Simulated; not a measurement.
# Nd3GaN, r2SCAN: a self-consistent calculation at fixed positions

Program: an electronic-structure code (development build), plane waves with its own PAW datasets. The cell is strained, with displaced atoms. It was generated, and needn't be a real material.

## Input

Lengths are in Å, energies in eV and positions fractional. Keys for the starting density, mixing and convergence are left out.

```yaml
crystal:
  lattice:
    - [5.185075, -0.033461, 0.005314]
    - [-0.033461, 5.016918, -0.04832]
    - [0.005314, -0.04832, 5.053934]
  atoms:
    - { symbol: Nd, position: [0.002923, 0.534268, 0.489256], spin: 3.0 }
    - { symbol: Nd, position: [0.496554, 0.021057, 0.52137], spin: 3.0 }
    - { symbol: Nd, position: [0.499638, 0.498589, 0.995151], spin: 3.0 }
    - { symbol: Ga, position: [0.487661, 0.513794, 0.483829] }
    - { symbol: "N", position: [0.993039, 0.007753, 0.01399] }
kpoints:
  mp_grid: { grid: [4, 4, 4], shift: [0.5, 0.0, 0.5] }
magnetization:
  spin_polarized: true
scf:
  occupations: { method: fermi_dirac }
hamiltonian:
  pseudopotentials: { kind: paw }
  xc: r2scan
basis:
  ecutwfc: 500
```

## Result

- Free energy: -26205.4555 eV per cell, -5241.0911 eV per atom (its zero depends on the PAW datasets)
- Energy extrapolated to zero smearing: -26205.3483 eV per cell
- Valence electrons: 60
- k-points at the start of the run: 32
- Spin: collinear
- Total spin moment of the cell: about 10.9 μB

Electrons near each atom are the smooth valence density's integral over a sphere (radii in Å: Nd 1.40, Ga 1.40, N 1.02). The spheres may overlap, only waves up to 11 Å⁻¹ are summed, and the values aren't ionic charges. The spin moments are the program's own, from other spheres that don't overlap.

| Atom | Electrons | Spin moment, μB |
|---|---|---|
| Nd 1 | 11.73 | 3.33 |
| Nd 2 | 11.80 | 3.27 |
| Nd 3 | 11.80 | 3.28 |
| Ga 4 | 13.19 | 0.01 |
| N 5 | 4.27 | -0.53 |

Long-wave Fourier components of the smooth valence density, as its integral over the cell times exp(-iG·r), in electrons:

| h k l | d, Å | Re | Im |
|---|---|---|---|
| 1 0 0 | 5.185 | -17.4 | -1.15 |
| 0 0 1 | 5.053 | -17.1 | -0.57 |
| 0 1 0 | 5.016 | -17.0 | 1.52 |
| 1 -1 0 | 3.629 | 6.29 | -0.83 |
| 1 0 1 | 3.622 | 5.99 | 0.08 |
| 1 0 -1 | 3.615 | 6.12 | 2.46 |
| 0 1 -1 | 3.595 | 5.73 | -3.83 |
| 1 1 0 | 3.582 | 6.47 | 2.71 |
| 0 1 1 | 3.526 | 6.39 | 0.22 |
| 1 -1 1 | 2.969 | 14.0 | -0.39 |
| 1 1 -1 | 2.939 | 13.4 | -0.61 |
| 1 -1 -1 | 2.926 | 13.2 | 2.45 |
| 1 1 1 | 2.905 | 13.1 | -3.49 |
| 2 0 0 | 2.592 | 27.2 | 1.64 |

A later search on this cell and these settings reached a state 2.7 meV per atom lower, so the state above isn't the ground state. An open f shell has many self-consistent states, and a run often ends in a higher one.
